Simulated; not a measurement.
# MnLaS2, r2SCAN0: a self-consistent calculation at fixed positions

Program: an electronic-structure code (development build), plane waves with its own PAW datasets. The cell is a known structure type with other elements put in, then strained and with its atoms displaced. It was generated, and needn't be a real material.

## Input

Lengths are in Å, energies in eV and positions fractional. Keys for the starting density, mixing and convergence are left out.

```yaml
crystal:
  lattice:
    - [1.964336, 3.382945, 0.007526]
    - [-1.812831, 3.295473, 0.01711]
    - [-1.880824, 1.095291, 7.117643]
  atoms:
    - { symbol: Mn, position: [0.005787, 0.008068, 0.998312], spin: 4.5 }
    - { symbol: La, position: [0.510913, 0.012899, 0.507146] }
    - { symbol: S, position: [0.217973, 0.55222, 0.698727] }
    - { symbol: S, position: [0.730525, 0.488303, 0.298408] }
kpoints:
  mp_grid: { grid: [3, 4, 2], shift: [0, 0, 0] }
magnetization:
  spin_polarized: true
scf:
  occupations: { method: fermi_dirac }
hamiltonian:
  pseudopotentials: { kind: paw }
  xc: r2scan0
basis:
  ecutwfc: 500
```

## Result

The hybrid ran on the mesh above. Its free energy and density were then corrected to a 5×6×3 mesh, by adding the change that an r2SCAN run showed between the two meshes.

- Free energy: -11982.5510 eV per cell, -2995.6377 eV per atom (its zero depends on the PAW datasets)
- Valence electrons: 38
- k-points at the start of the run: 14
- Spin: collinear
- Total spin moment of the cell: about 5.8 μB

Electrons near each atom are the smooth valence density's integral over a sphere (radii in Å: Mn 1.40, La 1.40, S 1.32). The spheres may overlap, only waves up to 11 Å⁻¹ are summed, and the values aren't ionic charges. The spin moments are the program's own, from other spheres that don't overlap.

| Atom | Electrons | Spin moment, μB |
|---|---|---|
| Mn 1 | 13.50 | 5.02 |
| La 2 | 8.54 | 0.05 |
| S 3 | 5.63 | 0.09 |
| S 4 | 5.56 | 0.09 |

Long-wave Fourier components of the smooth valence density, as its integral over the cell times exp(-iG·r), in electrons:

| h k l | d, Å | Re | Im |
|---|---|---|---|
| 0 0 1 | 7.109 | 1.56 | 0.50 |
| 0 0 2 | 3.554 | 10.8 | -0.34 |
| 1 0 0 | 3.311 | 6.38 | 0.00 |
| 1 1 0 | 3.293 | 7.15 | -0.19 |
| 1 0 -1 | 3.198 | 9.39 | -1.50 |
| 1 1 1 | 3.191 | 9.02 | -1.95 |
| 0 1 1 | 3.190 | 6.88 | 0.04 |
| 0 1 0 | 3.078 | 9.09 | -0.16 |
| 1 0 1 | 2.836 | 18.1 | 0.14 |
| 1 1 -1 | 2.819 | 17.7 | -1.22 |
| 0 1 2 | 2.768 | 17.3 | -1.33 |
| 1 1 2 | 2.638 | 8.32 | 0.23 |
| 1 0 -2 | 2.636 | 8.67 | -0.26 |
| 0 1 -1 | 2.561 | 8.27 | -0.73 |

This state isn't known to be the ground state.
